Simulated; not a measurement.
# LuB2, PBE +U with spin-orbit coupling: a self-consistent calculation at fixed positions

Program: an electronic-structure code (development build), plane waves with its own PAW datasets. The cell is a known structure type with other elements put in, then strained and with its atoms displaced. It was generated, and needn't be a real material.

## Input

Lengths are in Å, energies in eV and positions fractional. Keys for the starting density, mixing and convergence are left out.

```yaml
crystal:
  lattice:
    - [3.401871, -0.009268, -0.054913]
    - [-1.708962, 2.756802, 0.012848]
    - [-0.059306, -0.018218, 3.665685]
  atoms:
    - { symbol: Lu, position: [0.964392, 0.933551, 0.980352] }
    - { symbol: B, position: [0.299213, 0.67368, 0.466949] }
    - { symbol: B, position: [0.667791, 0.298805, 0.504305] }
kpoints:
  mp_grid: { grid: [6, 6, 5], shift: [0.5, 0.5, 0.0] }
magnetization:
  noncollinear: true
  spin_orbit: true
scf:
  occupations: { method: fermi_dirac }
hamiltonian:
  pseudopotentials: { kind: paw_fr }
  xc: pbe
  hubbard:
    projectors: all-electron-ortho-atomic
    sites: [{ species: Lu, l: f, u: 6.52, j: 0.83 }]
basis:
  ecutwfc: 420
```

## Result

- Free energy: -15062.9718 eV per cell, -5020.9906 eV per atom (its zero depends on the PAW datasets)
- Energy extrapolated to zero smearing: -15062.9561 eV per cell
- Valence electrons: 31
- k-points at the start of the run: 90
- Spin: spinor wavefunctions, with every site's spin moment under 0.01 μB

Electrons near each atom are the smooth valence density's integral over a sphere (radii in Å: Lu 1.40, B 1.15). The spheres may overlap, only waves up to 11 Å⁻¹ are summed, and the values aren't ionic charges.

| Atom | Electrons |
|---|---|
| Lu 1 | 23.21 |
| B 2 | 3.05 |
| B 3 | 3.06 |

Eigenvalues of the Hubbard occupation matrices (spin and orbital together):

- Lu 1 4f: 1.00 1.00 1.00 1.00 1.00 1.00 1.00 1.00 1.00 1.00 1.00 1.00 1.00 1.00

Long-wave Fourier components of the smooth valence density, as the integral over the cell of the density times exp(-iG·r), in electrons:

| h k l | d, Å | Re | Im |
|---|---|---|---|
| 0 0 1 | 3.664 | 15.4 | 2.04 |
| 1 -1 0 | 2.901 | 14.6 | -3.29 |
| 1 0 0 | 2.885 | 15.3 | 3.63 |
| 0 1 0 | 2.752 | 14.0 | 6.55 |
| 1 0 -1 | 2.304 | 15.1 | 1.44 |
| 1 -1 -1 | 2.299 | 14.6 | -4.51 |
| 1 -1 1 | 2.250 | 15.2 | -0.84 |
| 1 0 1 | 2.231 | 13.5 | 4.80 |
| 0 1 -1 | 2.212 | 13.6 | 3.99 |
| 0 1 1 | 2.190 | 12.4 | 7.14 |
| 0 0 2 | 1.832 | 11.6 | 2.87 |
| 2 -1 0 | 1.700 | 10.7 | 0.35 |
| 1 -2 0 | 1.619 | 8.07 | -5.53 |
| 1 1 0 | 1.611 | 7.77 | 5.74 |

This state isn't known to be the ground state.
